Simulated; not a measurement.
# Rb2Br6W, r2SCAN: a self-consistent calculation at fixed positions

Program: an electronic-structure code (development build), plane waves with its own PAW datasets. The cell is a slab in vacuum. It was generated, and needn't be a real material.

## Input

Lengths are in Å, energies in eV and positions fractional. Keys for the starting density, mixing and convergence are left out.

```yaml
crystal:
  lattice:
    - [7.223587, 0.0, 0.0]
    - [3.720513, -6.26969, 0.0]
    - [0.0, 0.0, 17.510351]
  atoms:
    - { symbol: Rb, position: [0.186334, 0.137448, 0.084519] }
    - { symbol: Rb, position: [0.480157, 0.476498, 0.238242] }
    - { symbol: Br, position: [0.436644, 0.032512, 0.236993] }
    - { symbol: Br, position: [0.905128, 0.002916, 0.248538] }
    - { symbol: Br, position: [0.118054, 0.694757, 0.088578] }
    - { symbol: Br, position: [0.628808, 0.684941, 0.077571] }
    - { symbol: Br, position: [0.948436, 0.497612, 0.246137] }
    - { symbol: Br, position: [0.66223, 0.155163, 0.085729] }
    - { symbol: W, position: [0.756416, 0.852885, 0.154777] }
kpoints:
  mp_grid: { grid: [3, 3, 1], shift: [0.5, 0.0, 0.0] }
magnetization:
  spin_polarized: false
scf:
  occupations: { method: methfessel_paxton, width: 0.1915 }
  lower_state_search: "off"
hamiltonian:
  pseudopotentials: { kind: paw }
  xc: r2scan
basis:
  ecutwfc: 500
```

## Result

- Free energy: -33719.2320 eV per cell, -3746.5813 eV per atom (its zero depends on the PAW datasets)
- Energy extrapolated to zero smearing: -33719.2211 eV per cell
- Valence electrons: 74
- k-points at the start of the run: 5
- Spin: not polarised

Electrons near each atom are the smooth valence density's integral over a sphere (radii in Å: Rb 1.40, Br 1.40, W 1.40). The spheres may overlap, only waves up to 11 Å⁻¹ are summed, and the values aren't ionic charges.

| Atom | Electrons |
|---|---|
| Rb 1 | 7.47 |
| Rb 2 | 7.46 |
| Br 3 | 6.21 |
| Br 4 | 6.20 |
| Br 5 | 6.18 |
| Br 6 | 6.29 |
| Br 7 | 6.10 |
| Br 8 | 6.32 |
| W 9 | 12.60 |

Long-wave Fourier components of the smooth valence density, as its integral over the cell times exp(-iG·r), in electrons:

| h k l | d, Å | Re | Im |
|---|---|---|---|
| 0 0 1 | 17.510 | 34.3 | -55.3 |
| 0 0 2 | 8.755 | -18.4 | -38.0 |
| 1 1 0 | 6.306 | -9.37 | 8.47 |
| 0 1 0 | 6.270 | 9.25 | 7.50 |
| 1 0 0 | 6.212 | -1.47 | 12.2 |
| 1 1 1 | 5.933 | 2.00 | 10.2 |
| 1 1 -1 | 5.933 | -13.6 | -3.98 |
| 0 1 1 | 5.903 | 12.0 | -0.68 |
| 0 1 -1 | 5.903 | 1.40 | 11.7 |
| 1 0 1 | 5.855 | 9.83 | 6.43 |
| 1 0 -1 | 5.855 | -11.0 | 3.79 |
| 0 0 3 | 5.837 | -15.0 | -2.73 |
| 1 1 2 | 5.117 | 7.64 | 2.93 |
| 1 1 -2 | 5.117 | -4.06 | -13.8 |

This state isn't known to be the ground state.
